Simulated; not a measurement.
# Ga2F5, a composed functional: a self-consistent calculation at fixed positions

Program: an electronic-structure code (development build), plane waves with its own PAW datasets. The cell is a crystal's, with a point defect. It was generated, and needn't be a real material.

## Input

Lengths are in Å, energies in eV and positions fractional. Keys for the starting density, mixing and convergence are left out.

```yaml
crystal:
  lattice:
    - [5.010314, -0.048282, 0.066774]
    - [-2.546971, 4.297749, 0.06182]
    - [-2.461407, 1.543653, 4.356416]
  atoms:
    - { symbol: Ga, position: [0.000454, 0.9884, 0.990663] }
    - { symbol: Ga, position: [0.496779, 0.506104, 0.505314] }
    - { symbol: F, position: [0.147451, 0.648334, 0.244235] }
    - { symbol: F, position: [0.343064, 0.231254, 0.266144] }
    - { symbol: F, position: [0.848431, 0.341607, 0.747027] }
    - { symbol: F, position: [0.625505, 0.731719, 0.751268] }
    - { symbol: F, position: [0.258264, 0.160585, 0.782198] }
kpoints:
  mp_grid: { grid: [4, 5, 4], shift: [0.5, 0.5, 0.5] }
magnetization:
  spin_polarized: false
scf:
  occupations: { method: fermi_dirac }
  lower_state_search: "off"
hamiltonian:
  pseudopotentials: { kind: paw }
  xc:
    exchange: { pbe: { weight: 1.0, kappa: 0.736, mu: 0.2399 } }
    correlation: lyp
basis:
  ecutwfc: 420
```

## Result

- Free energy: -11637.6703 eV per cell, -1662.5243 eV per atom (its zero depends on the PAW datasets)
- Energy extrapolated to zero smearing: -11637.6470 eV per cell
- Valence electrons: 61
- k-points at the start of the run: 40
- Spin: not polarised

Electrons near each atom are the smooth valence density's integral over a sphere (radii in Å: Ga 1.40, F 0.96). The spheres may overlap, only waves up to 11 Å⁻¹ are summed, and the values aren't ionic charges.

| Atom | Electrons |
|---|---|
| Ga 1 | 13.63 |
| Ga 2 | 13.05 |
| F 3 | 6.78 |
| F 4 | 6.73 |
| F 5 | 6.74 |
| F 6 | 6.77 |
| F 7 | 6.89 |

Long-wave Fourier components of the smooth valence density, as its integral over the cell times exp(-iG·r), in electrons:

| h k l | d, Å | Re | Im |
|---|---|---|---|
| 0 0 1 | 4.354 | 0.77 | 7.06 |
| 1 -1 -1 | 4.133 | 5.06 | -7.60 |
| 1 0 0 | 4.125 | -0.81 | -7.04 |
| 0 1 0 | 4.006 | -3.76 | -4.26 |
| 0 1 1 | 3.649 | 22.7 | 2.49 |
| 1 -1 0 | 3.627 | 21.5 | -3.53 |
| 1 0 -1 | 3.509 | 32.1 | 0.31 |
| 1 0 1 | 2.655 | 5.97 | -1.59 |
| 1 -1 -2 | 2.612 | 13.1 | -1.02 |
| 0 1 -1 | 2.540 | 14.3 | -1.77 |
| 2 -1 -1 | 2.504 | 6.32 | 2.59 |
| 1 -2 -1 | 2.497 | 2.88 | -3.38 |
| 1 1 0 | 2.454 | 7.66 | -3.45 |
| 0 1 2 | 2.274 | 5.30 | 7.17 |

This state isn't known to be the ground state.
